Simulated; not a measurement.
# Ho6Ni2Co2, a composed functional: a self-consistent calculation at fixed positions

Program: an electronic-structure code (development build), plane waves with its own PAW datasets. The cell is a known structure type with other elements put in, at an estimated volume. It was generated, and needn't be a real material.

## Input

Lengths are in Å, energies in eV and positions fractional. Keys for the starting density, mixing and convergence are left out.

```yaml
crystal:
  lattice:
    - [0.0, 3.686752, 0.0]
    - [6.483587, -1.843376, 0.0]
    - [3.014503, 0.0, -8.715708]
  atoms:
    - { symbol: Ho, position: [0.36691, 0.73382, 0.99913] }
    - { symbol: Ho, position: [0.63309, 0.26618, 0.00087] }
    - { symbol: Ho, position: [0.36179, 0.72358, 0.37397] }
    - { symbol: Ho, position: [0.63821, 0.27642, 0.62603] }
    - { symbol: Ho, position: [0.10373, 0.20746, 0.3227] }
    - { symbol: Ho, position: [0.89627, 0.79254, 0.6773] }
    - { symbol: Ni, position: [0.0354, 0.0708, 0.8575] }
    - { symbol: Ni, position: [0.9646, 0.9292, 0.1425] }
    - { symbol: Co, position: [0.2378, 0.4756, 0.7629] }
    - { symbol: Co, position: [0.7622, 0.5244, 0.2371] }
kpoints:
  mp_grid: { grid: [5, 3, 2], shift: [0.0, 0.5, 0.5] }
magnetization:
  spin_polarized: false
scf:
  occupations: { method: fermi_dirac }
hamiltonian:
  pseudopotentials: { kind: paw }
  xc: { exchange: r2scan, correlation: pbe }
basis:
  ecutwfc: 500
```

## Result

- Free energy: -89907.4922 eV per cell, -8990.7492 eV per atom (its zero depends on the PAW datasets)
- Energy extrapolated to zero smearing: -89906.3937 eV per cell
- Valence electrons: 196
- k-points at the start of the run: 15
- Spin: not polarised

Electrons near each atom are the smooth valence density's integral over a sphere (radii in Å: Ho 1.40, Ni 1.38, Co 1.39). The spheres may overlap, only waves up to 11 Å⁻¹ are summed, and the values aren't ionic charges.

| Atom | Electrons |
|---|---|
| Ho 1 | 18.99 |
| Ho 2 | 18.99 |
| Ho 3 | 18.97 |
| Ho 4 | 18.97 |
| Ho 5 | 19.03 |
| Ho 6 | 19.03 |
| Ni 7 | 17.80 |
| Ni 8 | 17.80 |
| Co 9 | 16.75 |
| Co 10 | 16.75 |

Long-wave Fourier components of the smooth valence density, as its integral over the cell times exp(-iG·r), in electrons:

| h k l | d, Å | Re | Im |
|---|---|---|---|
| 0 0 1 | 8.716 | 18.8 | 0.00 |
| 0 1 0 | 6.127 | -1.04 | 0.00 |
| 0 1 1 | 6.024 | 22.4 | 0.00 |
| 0 1 -1 | 4.384 | 2.63 | 0.00 |
| 0 0 2 | 4.358 | -23.5 | 0.00 |
| 0 1 2 | 4.271 | 20.0 | 0.00 |
| 1 0 0 | 3.530 | 15.0 | 0.00 |
| 1 -1 0 | 3.530 | 15.0 | 0.00 |
| 1 0 1 | 3.385 | 1.33 | 0.00 |
| 1 -1 -1 | 3.385 | 1.33 | 0.00 |
| 0 2 1 | 3.241 | 4.69 | 0.00 |
| 1 0 -1 | 3.170 | 1.10 | 0.00 |
| 1 -1 1 | 3.170 | 1.10 | 0.00 |
| 0 1 -2 | 3.104 | 6.64 | 0.00 |

This state isn't known to be the ground state.
